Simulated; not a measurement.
# US, r2SCAN with spin-orbit coupling: a self-consistent calculation at fixed positions

Program: an electronic-structure code (development build), plane waves with its own PAW datasets. The cell is a known structure type with other elements put in, at an estimated volume. It was generated, and needn't be a real material.

## Input

Lengths are in Å, energies in eV and positions fractional. Keys for the starting density, mixing and convergence are left out.

```yaml
crystal:
  lattice:
    - [0.0, 2.766972, 2.766972]
    - [2.766972, 0.0, 2.766972]
    - [2.766972, 2.766972, 0.0]
  atoms:
    - { symbol: U, position: [0.0, 0.0, 0.0], spin: 2, spin_axis: [0.44835, 0.34514, 0.82454] }
    - { symbol: S, position: [0.5, 0.5, 0.5] }
kpoints:
  mp_grid: { grid: [6, 6, 6], shift: [0.0, 0.0, 0.0] }
magnetization:
  noncollinear: true
  spin_orbit: true
scf:
  occupations: { method: fermi_dirac }
hamiltonian:
  pseudopotentials: { kind: paw_fr }
  xc: r2scan
basis:
  ecutwfc: 500
```

## Result

- Free energy: -14978.5434 eV per cell, -7489.2717 eV per atom (its zero depends on the PAW datasets)
- Energy extrapolated to zero smearing: -14978.5129 eV per cell
- Valence electrons: 20
- k-points at the start of the run: 112
- Spin: spinor wavefunctions
- Total spin moment of the cell: about (1.0, 0.8, 1.8) μB

Electrons near each atom are the smooth valence density's integral over a sphere (radii in Å: U 1.40, S 1.32). The spheres may overlap, only waves up to 11 Å⁻¹ are summed, and the values aren't ionic charges. The spin moments are the program's own, under a smooth weight round each atom that overlaps its neighbours', so an atom can show some of a neighbour's spin and they needn't add up to the total.

| Atom | Electrons | Spin moment (x, y, z), μB |
|---|---|---|
| U 1 | 10.97 | 0.77, 0.59, 1.41 |
| S 2 | 5.68 | 0.01, 0.01, 0.02 |

Long-wave Fourier components of the smooth valence density, as the integral over the cell of the density times exp(-iG·r), in electrons:

| h k l | d, Å | Re | Im |
|---|---|---|---|
| 0 0 1 | 3.195 | 3.15 | 0.00 |
| 0 1 0 | 3.195 | 3.15 | 0.00 |
| 1 0 0 | 3.195 | 3.15 | 0.00 |
| 1 1 1 | 3.195 | 3.15 | 0.00 |
| 0 1 1 | 2.767 | 7.04 | 0.00 |
| 1 0 1 | 2.767 | 7.04 | 0.00 |
| 1 1 0 | 2.767 | 7.04 | 0.00 |
| 0 1 -1 | 1.956 | 2.66 | 0.00 |
| 1 0 -1 | 1.956 | 2.66 | 0.00 |
| 1 1 2 | 1.956 | 2.66 | 0.00 |
| 1 -1 0 | 1.956 | 2.66 | 0.00 |
| 1 2 1 | 1.956 | 2.66 | 0.00 |
| 2 1 1 | 1.956 | 2.66 | 0.00 |
| 0 1 2 | 1.669 | 0.76 | 0.00 |

This state isn't known to be the ground state. An open f shell has many self-consistent states, and a run often ends in a higher one.
